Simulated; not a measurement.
# O2S2La2Cu2, PBEsol: a self-consistent calculation at fixed positions

Program: an electronic-structure code (development build), plane waves with its own PAW datasets. The cell matches entry 1532334 of the Crystallography Open Database, at 1.001 times its volume per atom.

## Input

Lengths are in Å, energies in eV and positions fractional. Keys for the starting density, mixing and convergence are left out.

```yaml
crystal:
  lattice:
    - [3.997674, 0.0, 0.0]
    - [0.0, 3.997674, 0.0]
    - [0.0, 0.0, 8.520465]
  atoms:
    - { symbol: O, position: [0.25, 0.75, 0.0] }
    - { symbol: O, position: [0.75, 0.25, 0.0] }
    - { symbol: S, position: [0.25, 0.25, 0.661] }
    - { symbol: S, position: [0.75, 0.75, 0.339] }
    - { symbol: La, position: [0.25, 0.25, 0.1478] }
    - { symbol: La, position: [0.75, 0.75, 0.8522] }
    - { symbol: Cu, position: [0.25, 0.75, 0.5] }
    - { symbol: Cu, position: [0.75, 0.25, 0.5] }
kpoints:
  mp_grid: { grid: [5, 5, 2], shift: [0.0, 0.0, 0.5] }
magnetization:
  spin_polarized: false
scf:
  occupations: { method: fermi_dirac, width: 0.0123 }
  lower_state_search: "off"
hamiltonian:
  pseudopotentials: { kind: paw }
  xc: pbesol
basis:
  ecutwfc: 420
```

## Result

- Free energy: -28403.1930 eV per cell, -3550.3991 eV per atom (its zero depends on the PAW datasets)
- Energy extrapolated to zero smearing: -28403.1930 eV per cell
- Valence electrons: 84
- k-points at the start of the run: 6
- Spin: not polarised

Electrons near each atom are the smooth valence density's integral over a sphere (radii in Å: O 0.95, S 1.32, La 1.40, Cu 1.40). The spheres may overlap, only waves up to 11 Å⁻¹ are summed, and the values aren't ionic charges.

| Atom | Electrons |
|---|---|
| O 1 | 5.70 |
| O 2 | 5.70 |
| S 3 | 5.40 |
| S 4 | 5.40 |
| La 5 | 8.32 |
| La 6 | 8.32 |
| Cu 7 | 18.55 |
| Cu 8 | 18.55 |

Long-wave Fourier components of the smooth valence density, as its integral over the cell times exp(-iG·r), in electrons:

| h k l | d, Å | Re | Im |
|---|---|---|---|
| 0 0 1 | 8.521 | -19.3 | 0.00 |
| 0 0 2 | 4.260 | 36.4 | 0.00 |
| 0 1 1 | 3.619 | -2.64 | 0.00 |
| 0 1 -1 | 3.619 | 2.64 | 0.00 |
| 1 0 1 | 3.619 | -2.64 | 0.00 |
| 1 0 -1 | 3.619 | 2.64 | 0.00 |
| 0 1 2 | 2.915 | -11.8 | 0.00 |
| 0 1 -2 | 2.915 | 11.8 | 0.00 |
| 1 0 2 | 2.915 | -11.8 | 0.00 |
| 1 0 -2 | 2.915 | 11.8 | 0.00 |
| 0 0 3 | 2.840 | -21.9 | 0.00 |
| 1 1 0 | 2.827 | 25.1 | 0.00 |
| 1 -1 0 | 2.827 | -25.1 | 0.00 |
| 1 1 1 | 2.683 | -20.9 | 0.00 |

This state isn't known to be the ground state.
